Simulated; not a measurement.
# Sr2GaTaO6, PBE: a self-consistent calculation at fixed positions

Program: an electronic-structure code (development build), plane waves with its own PAW datasets. The cell matches entry 2100516 of the Crystallography Open Database, at 1.002 times its volume per atom.

## Input

Lengths are in Å, energies in eV and positions fractional. Keys for the starting density, mixing and convergence are left out.

```yaml
crystal:
  lattice:
    - [0.0, 5.578586, 0.0]
    - [5.578586, 0.0, 0.0]
    - [2.789293, 2.789293, -3.949706]
  atoms:
    - { symbol: Sr, position: [0.75, 0.25, 0.5] }
    - { symbol: Sr, position: [0.25, 0.75, 0.5] }
    - { symbol: Ga, position: [0.0, 0.0, 0.0] }
    - { symbol: Ta, position: [0.5, 0.5, 0.0] }
    - { symbol: O, position: [0.2499, 0.2499, 0.5002] }
    - { symbol: O, position: [0.7501, 0.7501, 0.4998] }
    - { symbol: O, position: [0.2327, 0.2671, 0.0] }
    - { symbol: O, position: [0.2671, 0.7673, 0.0] }
    - { symbol: O, position: [0.7673, 0.7329, 0.0] }
    - { symbol: O, position: [0.7329, 0.2327, 0.0] }
kpoints:
  mp_grid: { grid: [4, 4, 5], shift: [0.5, 0.5, 0.0] }
magnetization:
  spin_polarized: false
scf:
  occupations: { method: gaussian, width: 0.0401 }
  lower_state_search: "off"
hamiltonian:
  pseudopotentials: { kind: paw }
  xc: pbe
basis:
  ecutwfc: 420
```

## Result

- Free energy: -24220.9298 eV per cell, -2422.0930 eV per atom (its zero depends on the PAW datasets)
- Energy extrapolated to zero smearing: -24220.9298 eV per cell
- Valence electrons: 82
- k-points at the start of the run: 40
- Spin: not polarised

Electrons near each atom are the smooth valence density's integral over a sphere (radii in Å: Sr 1.40, Ga 1.40, Ta 1.40, O 0.95). The spheres may overlap, only waves up to 11 Å⁻¹ are summed, and the values aren't ionic charges.

| Atom | Electrons |
|---|---|
| Sr 1 | 8.04 |
| Sr 2 | 8.04 |
| Ga 3 | 12.95 |
| Ta 4 | 12.04 |
| O 5 | 5.77 |
| O 6 | 5.77 |
| O 7 | 5.77 |
| O 8 | 5.77 |
| O 9 | 5.77 |
| O 10 | 5.77 |

Long-wave Fourier components of the smooth valence density, as the integral over the cell of the density times exp(-iG·r), in electrons:

| h k l | d, Å | Re | Im |
|---|---|---|---|
| 0 1 0 | 4.557 | 1.54 | 0.00 |
| 0 1 1 | 4.557 | 1.54 | 0.00 |
| 1 0 0 | 4.557 | 1.54 | 0.00 |
| 1 0 1 | 4.557 | 1.54 | 0.00 |
| 0 0 1 | 3.950 | 16.6 | 0.00 |
| 1 1 1 | 3.945 | 16.4 | 0.00 |
| 1 -1 0 | 3.945 | 16.4 | 0.00 |
| 1 1 0 | 2.791 | 14.2 | 0.00 |
| 1 1 2 | 2.791 | 14.2 | 0.00 |
| 1 -1 1 | 2.791 | 14.2 | 0.00 |
| 1 -1 -1 | 2.791 | 14.2 | 0.00 |
| 0 2 1 | 2.789 | 14.8 | 0.00 |
| 2 0 1 | 2.789 | 14.8 | 0.00 |
| 0 1 2 | 2.381 | 3.15 | 0.00 |

This state isn't known to be the ground state.
